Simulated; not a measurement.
# Sc4Sb4Tl4O2, r2SCAN: a self-consistent calculation at fixed positions

Program: an electronic-structure code (development build), plane waves with its own PAW datasets. The cell is a stack of two films. It was generated, and needn't be a real material.

## Input

Lengths are in Å, energies in eV and positions fractional. Keys for the starting density, mixing and convergence are left out.

```yaml
crystal:
  lattice:
    - [3.861762, 0.021367, -0.023855]
    - [1.912374, -3.279565, -0.033179]
    - [-0.166281, 0.171046, 26.974818]
  atoms:
    - { symbol: Sc, position: [0.585827, 0.932534, 0.037909] }
    - { symbol: Sc, position: [0.933763, 0.30193, 0.1799] }
    - { symbol: Sc, position: [0.265813, 0.612018, 0.335518] }
    - { symbol: Sc, position: [0.625467, 0.923045, 0.47705] }
    - { symbol: Sb, position: [0.287994, 0.696391, 0.107234] }
    - { symbol: Sb, position: [0.631061, 0.932941, 0.264427] }
    - { symbol: Sb, position: [0.899423, 0.286835, 0.415031] }
    - { symbol: Sb, position: [0.283108, 0.693106, 0.556974] }
    - { symbol: Tl, position: [0.300787, 0.664685, 0.746438] }
    - { symbol: Tl, position: [0.723842, 0.97225, 0.845896] }
    - { symbol: Tl, position: [0.088711, 0.247456, 0.955649] }
    - { symbol: Tl, position: [0.022661, 0.374709, 0.644172] }
    - { symbol: O, position: [0.310456, 0.673759, 0.892307] }
    - { symbol: O, position: [0.631857, 0.994596, 0.691399] }
kpoints:
  mp_grid: { grid: [5, 6, 1], shift: [0.0, 0.5, 0.5] }
magnetization:
  spin_polarized: false
scf:
  occupations: { method: fermi_dirac }
  lower_state_search: "off"
hamiltonian:
  pseudopotentials: { kind: paw }
  xc: r2scan
total_charge: -1
basis:
  ecutwfc: 500
```

## Result

- Free energy: -81522.8715 eV per cell, -5823.0623 eV per atom (its zero depends on the PAW datasets)
- Energy extrapolated to zero smearing: -81522.7642 eV per cell
- Valence electrons: 169
- k-points at the start of the run: 15
- Spin: not polarised

Electrons near each atom are the smooth valence density's integral over a sphere (radii in Å: Sc 1.40, Sb 1.40, Tl 1.40, O 0.95). The spheres may overlap, only waves up to 11 Å⁻¹ are summed, and the values aren't ionic charges.

| Atom | Electrons |
|---|---|
| Sc 1 | 9.55 |
| Sc 2 | 9.42 |
| Sc 3 | 9.45 |
| Sc 4 | 9.61 |
| Sb 5 | 13.41 |
| Sb 6 | 13.28 |
| Sb 7 | 13.42 |
| Sb 8 | 13.09 |
| Tl 9 | 11.21 |
| Tl 10 | 11.25 |
| Tl 11 | 11.25 |
| Tl 12 | 11.29 |
| O 13 | 5.51 |
| O 14 | 5.53 |

Long-wave Fourier components of the smooth valence density, as its integral over the cell times exp(-iG·r), in electrons:

| h k l | d, Å | Re | Im |
|---|---|---|---|
| 0 0 1 | 26.972 | -3.65 | -3.33 |
| 0 0 2 | 13.486 | 2.25 | -1.66 |
| 0 0 3 | 8.991 | 0.92 | -2.33 |
| 0 0 4 | 6.743 | -5.14 | 3.31 |
| 0 0 5 | 5.394 | -10.8 | -5.72 |
| 0 0 6 | 4.495 | -8.86 | 0.92 |
| 0 0 7 | 3.853 | 14.3 | 7.63 |
| 0 0 8 | 3.371 | -2.11 | -0.77 |
| 1 0 0 | 3.347 | -2.96 | -7.47 |
| 1 0 -1 | 3.323 | -11.5 | -4.90 |
| 1 0 1 | 3.320 | 4.66 | -4.11 |
| 1 1 0 | 3.314 | 2.59 | -0.34 |
| 1 1 -1 | 3.296 | 5.14 | -1.41 |
| 0 1 0 | 3.290 | 5.92 | 15.9 |

This state isn't known to be the ground state.
